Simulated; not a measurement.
# GaMn3N, a composed functional: a self-consistent calculation at fixed positions

Program: an electronic-structure code (development build), plane waves with its own PAW datasets. The cell matches entry 1009074 of the Crystallography Open Database, at 1.003 times its volume per atom.

## Input

Lengths are in Å, energies in eV and positions fractional. Keys for the starting density, mixing and convergence are left out.

```yaml
crystal:
  lattice:
    - [3.90166249, 0.0, 0.0]
    - [0.0, 3.90166249, 0.0]
    - [0.0, 0.0, 3.90166249]
  atoms:
    - { symbol: Ga, position: [0.0, 0.0, 0.0] }
    - { symbol: Mn, position: [0.0, 0.5, 0.5], spin: 4.5 }
    - { symbol: Mn, position: [0.5, 0.0, 0.5], spin: -4.5 }
    - { symbol: Mn, position: [0.5, 0.5, 0.0], spin: 4.5 }
    - { symbol: "N", position: [0.5, 0.5, 0.5] }
kpoints:
  mp_grid: { grid: [5, 5, 5], shift: [0, 0, 0] }
magnetization:
  spin_polarized: true
scf:
  occupations: { method: cold, width: 0.1282 }
hamiltonian:
  pseudopotentials: { kind: paw }
  xc: { preset: r2scan0, exx: 0.214 }
basis:
  ecutwfc: 500
```

## Result

- Free energy: -15883.5015 eV per cell, -3176.7003 eV per atom (its zero depends on the PAW datasets)
- Energy extrapolated to zero smearing: -15883.5015 eV per cell
- Valence electrons: 63
- k-points at the start of the run: 18
- Spin: collinear
- Total spin moment of the cell: about 4.0 μB

Electrons near each atom are the smooth valence density's integral over a sphere (radii in Å: Ga 1.40, Mn 1.40, N 1.02). The spheres may overlap, only waves up to 11 Å⁻¹ are summed, and the values aren't ionic charges. The spin moments are the program's own, from other spheres that don't overlap.

| Atom | Electrons | Spin moment, μB |
|---|---|---|
| Ga 1 | 12.36 | -0.06 |
| Mn 2 | 14.85 | 3.47 |
| Mn 3 | 14.90 | -3.37 |
| Mn 4 | 14.85 | 3.47 |
| N 5 | 5.32 | -0.04 |

Long-wave Fourier components of the smooth valence density, as its integral over the cell times exp(-iG·r), in electrons:

| h k l | d, Å | Re | Im |
|---|---|---|---|
| 0 0 1 | 3.902 | -5.48 | 0.00 |
| 0 1 0 | 3.902 | -5.37 | 0.00 |
| 1 0 0 | 3.902 | -5.48 | 0.00 |
| 0 1 1 | 2.759 | 2.04 | 0.00 |
| 0 1 -1 | 2.759 | 2.04 | 0.00 |
| 1 0 1 | 2.759 | 2.03 | 0.00 |
| 1 0 -1 | 2.759 | 2.03 | 0.00 |
| 1 1 0 | 2.759 | 2.04 | 0.00 |
| 1 -1 0 | 2.759 | 2.04 | 0.00 |
| 1 1 1 | 2.253 | 30.2 | 0.00 |
| 1 1 -1 | 2.253 | 30.2 | 0.00 |
| 1 -1 1 | 2.253 | 30.2 | 0.00 |
| 1 -1 -1 | 2.253 | 30.2 | 0.00 |
| 0 0 2 | 1.951 | 30.9 | 0.00 |

This state isn't known to be the ground state.
